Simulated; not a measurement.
# Li2Eu2P2Te8, a composed functional: a self-consistent calculation at fixed positions

Program: an electronic-structure code (development build), plane waves with its own PAW datasets. The cell is a known structure type with other elements put in, then strained and with its atoms displaced. It was generated, and needn't be a real material.

## Input

Lengths are in Å, energies in eV and positions fractional. Keys for the starting density, mixing and convergence are left out.

```yaml
crystal:
  lattice:
    - [-11.171979, -0.211777, 0.224024]
    - [-0.173314, -5.391751, 3.351099]
    - [0.035571, 5.398407, 3.361776]
  atoms:
    - { symbol: Li, position: [0.519814, 0.592002, 0.575045] }
    - { symbol: Li, position: [0.976759, 0.60574, 0.655652] }
    - { symbol: Eu, position: [0.496911, 0.084989, 0.112207] }
    - { symbol: Eu, position: [0.986071, 0.120434, 0.05287] }
    - { symbol: P, position: [0.234372, 0.401617, 0.846853] }
    - { symbol: P, position: [0.737046, 0.855938, 0.42383] }
    - { symbol: Te, position: [0.723186, 0.891572, 0.795316] }
    - { symbol: Te, position: [0.254347, 0.789761, 0.910429] }
    - { symbol: Te, position: [0.256253, 0.411911, 0.220356] }
    - { symbol: Te, position: [0.747606, 0.220375, 0.43023] }
    - { symbol: Te, position: [0.570829, 0.625888, 0.182622] }
    - { symbol: Te, position: [0.432291, 0.250516, 0.660965] }
    - { symbol: Te, position: [0.952243, 0.634669, 0.207914] }
    - { symbol: Te, position: [0.092278, 0.223795, 0.698149] }
kpoints:
  mp_grid: { grid: [2, 3, 3], shift: [0.5, 0.0, 0.0] }
magnetization:
  spin_polarized: false
scf:
  occupations: { method: fermi_dirac }
  lower_state_search: "off"
hamiltonian:
  pseudopotentials: { kind: paw }
  xc:
    exchange: { pbe: { weight: 1.0, kappa: 0.779, mu: 0.1569 } }
    correlation: lyp
basis:
  ecutwfc: 420
```

## Result

- Free energy: -74605.3713 eV per cell, -5328.9551 eV per atom (its zero depends on the PAW datasets)
- Energy extrapolated to zero smearing: -74604.4953 eV per cell
- Valence electrons: 178
- k-points at the start of the run: 9
- Spin: not polarised

Electrons near each atom are the smooth valence density's integral over a sphere (radii in Å: Li 1.40, Eu 1.40, P 1.39, Te 1.40). The spheres may overlap, only waves up to 11 Å⁻¹ are summed, and the values aren't ionic charges.

| Atom | Electrons |
|---|---|
| Li 1 | 2.65 |
| Li 2 | 2.47 |
| Eu 3 | 14.75 |
| Eu 4 | 14.79 |
| P 5 | 5.66 |
| P 6 | 4.89 |
| Te 7 | 14.32 |
| Te 8 | 14.24 |
| Te 9 | 14.23 |
| Te 10 | 14.26 |
| Te 11 | 14.20 |
| Te 12 | 14.21 |
| Te 13 | 14.14 |
| Te 14 | 14.69 |

Long-wave Fourier components of the smooth valence density, as its integral over the cell times exp(-iG·r), in electrons:

| h k l | d, Å | Re | Im |
|---|---|---|---|
| 1 0 0 | 11.159 | -4.18 | -1.94 |
| 0 0 1 | 5.705 | 22.3 | -9.29 |
| 0 1 0 | 5.688 | 6.00 | -19.0 |
| 2 0 0 | 5.579 | 5.78 | -6.37 |
| 0 1 -1 | 5.392 | 3.84 | -2.45 |
| 1 1 0 | 5.184 | -14.9 | 15.8 |
| 1 0 1 | 5.109 | 15.7 | -14.7 |
| 1 0 -1 | 5.050 | -7.45 | -20.3 |
| 1 -1 0 | 4.959 | 11.1 | 18.9 |
| 1 1 -1 | 4.930 | -2.21 | -7.24 |
| 1 -1 1 | 4.784 | -6.30 | 15.0 |
| 2 1 0 | 4.097 | 4.81 | -14.5 |
| 2 0 1 | 4.017 | 19.3 | -16.2 |
| 2 0 -1 | 3.961 | 7.42 | 14.5 |

This state isn't known to be the ground state.
